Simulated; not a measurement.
# Ta2O7SrLi2, RPBE: a self-consistent calculation at fixed positions

Program: an electronic-structure code (development build), plane waves with its own PAW datasets. The cell is disordered. It was generated, and needn't be a real material.

## Input

Lengths are in Å, energies in eV and positions fractional. Keys for the starting density, mixing and convergence are left out.

```yaml
crystal:
  lattice:
    - [5.159372, -0.217754, -0.271604]
    - [-0.539489, 5.147694, -0.095167]
    - [-0.260951, 0.057556, 5.411225]
  atoms:
    - { symbol: Ta, position: [0.526042, 0.145906, 0.090485] }
    - { symbol: Ta, position: [0.146823, 0.050915, 0.646685] }
    - { symbol: O, position: [0.569727, 0.172407, 0.520014] }
    - { symbol: O, position: [0.86949, 0.963088, 0.954174] }
    - { symbol: O, position: [0.408767, 0.742275, 0.879078] }
    - { symbol: O, position: [0.137856, 0.495371, 0.641648] }
    - { symbol: O, position: [0.429341, 0.425155, 0.597546] }
    - { symbol: O, position: [0.617829, 0.949887, 0.733985] }
    - { symbol: Sr, position: [0.070528, 0.463906, 0.087522] }
    - { symbol: O, position: [0.865936, 0.316272, 0.462981] }
    - { symbol: Li, position: [0.79203, 0.627966, 0.664518] }
    - { symbol: Li, position: [0.442497, 0.769439, 0.412137] }
kpoints:
  mp_grid: { grid: [4, 4, 4], shift: [0.5, 0.5, 0.5] }
magnetization:
  spin_polarized: false
scf:
  occupations: { method: fermi_dirac }
  lower_state_search: "off"
hamiltonian:
  pseudopotentials: { kind: paw }
  xc: rpbe
total_charge: -2
basis:
  ecutwfc: 420
```

## Result

- Free energy: -27792.0596 eV per cell, -2316.0050 eV per atom (its zero depends on the PAW datasets)
- Energy extrapolated to zero smearing: -27791.9322 eV per cell
- Valence electrons: 86
- k-points at the start of the run: 32
- Spin: not polarised

Electrons near each atom are the smooth valence density's integral over a sphere (radii in Å: Ta 1.40, O 0.95, Sr 1.40, Li 1.40). The spheres may overlap, only waves up to 11 Å⁻¹ are summed, and the values aren't ionic charges.

| Atom | Electrons |
|---|---|
| Ta 1 | 11.24 |
| Ta 2 | 11.22 |
| O 3 | 5.72 |
| O 4 | 5.64 |
| O 5 | 5.63 |
| O 6 | 5.67 |
| O 7 | 5.67 |
| O 8 | 5.70 |
| Sr 9 | 8.37 |
| O 10 | 5.68 |
| Li 11 | 3.59 |
| Li 12 | 3.42 |

Long-wave Fourier components of the smooth valence density, as its integral over the cell times exp(-iG·r), in electrons:

| h k l | d, Å | Re | Im |
|---|---|---|---|
| 0 0 1 | 5.389 | -4.21 | 16.9 |
| 0 1 0 | 5.121 | 7.30 | -12.5 |
| 1 0 0 | 5.090 | -6.30 | -3.63 |
| 1 -1 0 | 3.906 | -11.3 | 6.86 |
| 1 0 -1 | 3.905 | -5.57 | 1.92 |
| 0 1 -1 | 3.746 | 12.0 | 2.20 |
| 0 1 1 | 3.680 | -1.08 | 12.3 |
| 1 0 1 | 3.525 | 4.10 | 1.83 |
| 1 1 0 | 3.372 | -5.25 | 7.29 |
| 1 -1 -1 | 3.265 | 2.06 | -4.67 |
| 1 -1 1 | 3.069 | -7.13 | 12.9 |
| 1 1 -1 | 2.967 | -6.52 | 5.59 |
| 1 1 1 | 2.762 | -2.67 | 7.24 |
| 0 0 2 | 2.695 | 10.6 | -15.7 |

This state isn't known to be the ground state.
